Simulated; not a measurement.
# Sn2Hf2Pd2, r2SCAN: a self-consistent calculation at fixed positions

Program: an electronic-structure code (development build), plane waves with its own PAW datasets. The cell is strained, with displaced atoms. It was generated, and needn't be a real material.

## Input

Lengths are in Å, energies in eV and positions fractional. Keys for the starting density, mixing and convergence are left out.

```yaml
crystal:
  lattice:
    - [-3.162721, -0.011574, 3.139175]
    - [3.172259, 0.002866, 3.148713]
    - [0.014439, 6.347124, -0.008708]
  atoms:
    - { symbol: Sn, position: [0.002618, 0.983259, 0.487822] }
    - { symbol: Sn, position: [0.494075, 0.490921, 0.996267] }
    - { symbol: Hf, position: [0.998112, 0.003442, 0.010082] }
    - { symbol: Hf, position: [0.504798, 0.496295, 0.495182] }
    - { symbol: Pd, position: [0.995256, 0.492009, 0.262518] }
    - { symbol: Pd, position: [0.483951, 0.000585, 0.742162] }
kpoints:
  mp_grid: { grid: [4, 4, 3], shift: [0.5, 0.0, 0.0] }
magnetization:
  spin_polarized: false
scf:
  occupations: { method: methfessel_paxton, width: 0.028 }
  lower_state_search: "off"
hamiltonian:
  pseudopotentials: { kind: paw }
  xc: r2scan
basis:
  ecutwfc: 500
```

## Result

- Free energy: -57519.3457 eV per cell, -9586.5576 eV per atom (its zero depends on the PAW datasets)
- Energy extrapolated to zero smearing: -57519.3457 eV per cell
- Valence electrons: 116
- k-points at the start of the run: 24
- Spin: not polarised

Electrons near each atom are the smooth valence density's integral over a sphere (radii in Å: Sn 1.40, Hf 1.40, Pd 1.40). The spheres may overlap, only waves up to 11 Å⁻¹ are summed, and the values aren't ionic charges.

| Atom | Electrons |
|---|---|
| Sn 1 | 12.50 |
| Sn 2 | 12.44 |
| Hf 3 | 23.85 |
| Hf 4 | 23.92 |
| Pd 5 | 17.72 |
| Pd 6 | 17.62 |

Long-wave Fourier components of the smooth valence density, as the integral over the cell of the density times exp(-iG·r), in electrons:

| h k l | d, Å | Re | Im |
|---|---|---|---|
| 0 0 1 | 6.347 | -2.10 | -2.78 |
| 0 1 0 | 4.470 | -0.03 | -1.24 |
| 1 0 0 | 4.456 | 0.08 | -0.73 |
| 0 1 1 | 3.656 | 19.6 | 23.6 |
| 1 0 -1 | 3.656 | 17.6 | 27.7 |
| 0 1 -1 | 3.652 | 20.8 | -26.5 |
| 1 0 1 | 3.638 | 21.1 | -28.6 |
| 0 0 2 | 3.174 | 28.6 | 1.23 |
| 1 -1 0 | 3.167 | 28.6 | -2.59 |
| 1 1 0 | 3.144 | 28.5 | -0.89 |
| 1 -1 -1 | 2.839 | 0.15 | 4.22 |
| 1 -1 1 | 2.829 | 2.80 | 0.32 |
| 1 1 -1 | 2.820 | 1.19 | 2.10 |
| 1 1 1 | 2.814 | 1.60 | -1.88 |

This state isn't known to be the ground state.
